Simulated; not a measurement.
# Si4Nd2Co4, PBE: a self-consistent calculation at fixed positions

Program: an electronic-structure code (development build), plane waves with its own PAW datasets. The cell is strained, with displaced atoms. It was generated, and needn't be a real material.

## Input

Lengths are in Å, energies in eV and positions fractional. Keys for the starting density, mixing and convergence are left out.

```yaml
crystal:
  lattice:
    - [-0.128511, 7.92492, 0.206305]
    - [3.675264, -0.064255, -0.062168]
    - [1.883293, 1.820032, -4.848162]
  atoms:
    - { symbol: Si, position: [0.178195, 0.379915, 0.226079] }
    - { symbol: Si, position: [0.692745, 0.374166, 0.278792] }
    - { symbol: Si, position: [0.295976, 0.601726, 0.766989] }
    - { symbol: Si, position: [0.816735, 0.645648, 0.719484] }
    - { symbol: Nd, position: [0.015955, 0.97225, 0.965444] }
    - { symbol: Nd, position: [0.488659, 0.049078, 0.98619] }
    - { symbol: Co, position: [0.382438, 0.271856, 0.505973] }
    - { symbol: Co, position: [0.862299, 0.279191, 0.508858] }
    - { symbol: Co, position: [0.119971, 0.787326, 0.493593] }
    - { symbol: Co, position: [0.59998, 0.695456, 0.527703] }
kpoints:
  mp_grid: { grid: [3, 5, 4], shift: [0.5, 0.5, 0.5] }
magnetization:
  spin_polarized: false
scf:
  occupations: { method: fermi_dirac }
  lower_state_search: "off"
hamiltonian:
  pseudopotentials: { kind: paw }
  xc: pbe
basis:
  ecutwfc: 420
```

## Result

- Free energy: -37711.9849 eV per cell, -3771.1985 eV per atom (its zero depends on the PAW datasets)
- Energy extrapolated to zero smearing: -37711.4461 eV per cell
- Valence electrons: 112
- k-points at the start of the run: 30
- Spin: not polarised

Electrons near each atom are the smooth valence density's integral over a sphere (radii in Å: Si 1.40, Nd 1.40, Co 1.39). The spheres may overlap, only waves up to 11 Å⁻¹ are summed, and the values aren't ionic charges.

| Atom | Electrons |
|---|---|
| Si 1 | 4.09 |
| Si 2 | 4.15 |
| Si 3 | 4.24 |
| Si 4 | 4.25 |
| Nd 5 | 11.79 |
| Nd 6 | 11.75 |
| Co 7 | 17.19 |
| Co 8 | 17.53 |
| Co 9 | 17.26 |
| Co 10 | 17.42 |

Long-wave Fourier components of the smooth valence density, as its integral over the cell times exp(-iG·r), in electrons:

| h k l | d, Å | Re | Im |
|---|---|---|---|
| 1 0 0 | 7.466 | -2.09 | -2.29 |
| 1 0 1 | 4.892 | 0.55 | -4.05 |
| 0 0 1 | 4.862 | -40.1 | 6.52 |
| 2 0 0 | 3.733 | 15.5 | -0.27 |
| 2 0 1 | 3.600 | 7.76 | 1.55 |
| 1 0 -1 | 3.564 | 3.69 | -1.04 |
| 0 1 1 | 3.472 | 15.8 | 1.04 |
| 0 1 0 | 3.400 | 4.71 | -1.80 |
| 1 -1 0 | 3.295 | 3.34 | -10.5 |
| 1 1 1 | 3.248 | -6.47 | 7.04 |
| 1 -1 -1 | 3.057 | -1.56 | -0.69 |
| 1 1 0 | 2.926 | 7.73 | -2.23 |
| 2 -1 0 | 2.736 | -33.2 | -7.24 |
| 2 1 1 | 2.649 | -31.7 | 0.93 |

This state isn't known to be the ground state.
